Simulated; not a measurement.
# Cd2, a composed functional: a self-consistent calculation at fixed positions

Program: an electronic-structure code (development build), plane waves with its own PAW datasets. The cell is a known structure type with other elements put in, at an estimated volume. It was generated, and needn't be a real material.

## Input

Lengths are in Å, energies in eV and positions fractional. Keys for the starting density, mixing and convergence are left out.

```yaml
crystal:
  lattice:
    - [1.87939131, 3.24250258, 0.01104429]
    - [-1.89745187, 3.25292965, 0.00994198]
    - [0.00179012, 0.01967318, 6.11356861]
  atoms:
    - { symbol: Cd, position: [0.385268, 0.126578, 0.180523] }
    - { symbol: Cd, position: [0.625153, 0.723408, 0.839916] }
kpoints:
  mp_grid: { grid: [4, 4, 2], shift: [0, 0, 0] }
magnetization:
  spin_polarized: false
scf:
  occupations: { method: fermi_dirac, width: 0.0798 }
hamiltonian:
  pseudopotentials: { kind: paw }
  xc: { preset: r2scan0, exx: 0.235 }
basis:
  ecutwfc: 500
```

## Result

The hybrid ran on the mesh above. Its free energy and density were then corrected to a 6×6×3 mesh, by adding the change that an r2SCAN run showed between the two meshes.

- Free energy: -16534.1266 eV per cell, -8267.0633 eV per atom (its zero depends on the PAW datasets)
- Valence electrons: 40
- k-points at the start of the run: 20
- Spin: not polarised

Electrons near each atom are the smooth valence density's integral over a sphere (radii in Å: Cd 1.40). The spheres may overlap, only waves up to 11 Å⁻¹ are summed, and the values aren't ionic charges.

| Atom | Electrons |
|---|---|
| Cd 1 | 18.70 |
| Cd 2 | 18.70 |

Long-wave Fourier components of the smooth valence density, as its integral over the cell times exp(-iG·r), in electrons:

| h k l | d, Å | Re | Im |
|---|---|---|---|
| 0 0 1 | 6.114 | 17.2 | -1.10 |
| 0 1 0 | 3.273 | 7.57 | 3.86 |
| 1 0 0 | 3.257 | -20.6 | 0.68 |
| 1 1 0 | 3.248 | -22.3 | -10.5 |
| 0 0 2 | 3.057 | -14.5 | 1.87 |
| 0 1 1 | 2.889 | -16.6 | -7.17 |
| 0 1 -1 | 2.882 | 22.1 | 13.1 |
| 1 0 1 | 2.879 | -24.8 | 2.41 |
| 1 1 1 | 2.876 | 0.22 | 0.09 |
| 1 0 -1 | 2.870 | 6.46 | 0.20 |
| 1 1 -1 | 2.860 | -19.4 | -10.7 |
| 0 1 2 | 2.237 | -19.2 | -6.84 |
| 1 0 2 | 2.233 | -3.85 | 0.63 |
| 1 1 2 | 2.233 | 17.7 | 5.66 |

This state isn't known to be the ground state.
